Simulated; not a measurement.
# Tl2PtP2Se6, r2SCAN: a self-consistent calculation at fixed positions

Program: an electronic-structure code (development build), plane waves with its own PAW datasets. The cell is a crystal's, with a point defect. It was generated, and needn't be a real material.

## Input

Lengths are in Å, energies in eV and positions fractional. Keys for the starting density, mixing and convergence are left out.

```yaml
crystal:
  lattice:
    - [5.884851, 3.416611, 0.069275]
    - [6.037302, -3.676952, 0.0124]
    - [-1.858133, -3.562675, -6.83552]
  atoms:
    - { symbol: Tl, position: [0.046329, 0.286659, 0.766004] }
    - { symbol: Tl, position: [0.951242, 0.701556, 0.231308] }
    - { symbol: Pt, position: [0.233196, 0.762528, 0.007168] }
    - { symbol: P, position: [0.374053, 0.040024, 0.340162] }
    - { symbol: P, position: [0.630444, 0.962113, 0.658446] }
    - { symbol: Se, position: [0.427919, 0.238869, 0.188385] }
    - { symbol: Se, position: [0.584575, 0.762589, 0.818382] }
    - { symbol: Se, position: [0.007989, 0.799925, 0.681476] }
    - { symbol: Se, position: [0.522036, 0.683826, 0.336501] }
    - { symbol: Se, position: [0.003237, 0.187881, 0.321447] }
    - { symbol: Se, position: [0.490897, 0.310487, 0.675674] }
kpoints:
  mp_grid: { grid: [4, 3, 3], shift: [0.0, 0.0, 0.5] }
magnetization:
  spin_polarized: false
scf:
  occupations: { method: fermi_dirac }
  lower_state_search: "off"
hamiltonian:
  pseudopotentials: { kind: paw }
  xc: r2scan
basis:
  ecutwfc: 500
```

## Result

- Free energy: -69841.9652 eV per cell, -6349.2696 eV per atom (its zero depends on the PAW datasets)
- Energy extrapolated to zero smearing: -69841.8324 eV per cell
- Valence electrons: 150
- k-points at the start of the run: 19
- Spin: not polarised

Electrons near each atom are the smooth valence density's integral over a sphere (radii in Å: Tl 1.40, Pt 1.40, P 1.39, Se 1.40). The spheres may overlap, only waves up to 11 Å⁻¹ are summed, and the values aren't ionic charges.

| Atom | Electrons |
|---|---|
| Tl 1 | 11.14 |
| Tl 2 | 11.14 |
| Pt 3 | 17.08 |
| P 4 | 5.33 |
| P 5 | 5.32 |
| Se 6 | 15.17 |
| Se 7 | 15.18 |
| Se 8 | 15.31 |
| Se 9 | 15.24 |
| Se 10 | 15.06 |
| Se 11 | 15.01 |

Long-wave Fourier components of the smooth valence density, as its integral over the cell times exp(-iG·r), in electrons:

| h k l | d, Å | Re | Im |
|---|---|---|---|
| 0 0 1 | 6.793 | -0.69 | -0.32 |
| 0 1 0 | 5.916 | 3.74 | 15.4 |
| 1 0 -1 | 5.759 | 6.71 | -15.1 |
| 1 1 0 | 5.718 | 1.31 | 0.55 |
| 0 1 1 | 5.339 | -8.74 | 15.2 |
| 1 1 -1 | 5.142 | 13.8 | 1.41 |
| 1 0 0 | 5.125 | -7.86 | -13.6 |
| 0 1 -1 | 3.910 | 7.35 | 13.2 |
| 1 0 -2 | 3.905 | 6.68 | -12.0 |
| 1 1 1 | 3.873 | -8.46 | 1.20 |
| 1 -1 -1 | 3.544 | -15.4 | -1.79 |
| 1 2 0 | 3.530 | 5.22 | 9.76 |
| 0 1 2 | 3.431 | -11.4 | 14.3 |
| 2 1 -1 | 3.402 | 3.79 | -13.2 |

This state isn't known to be the ground state.
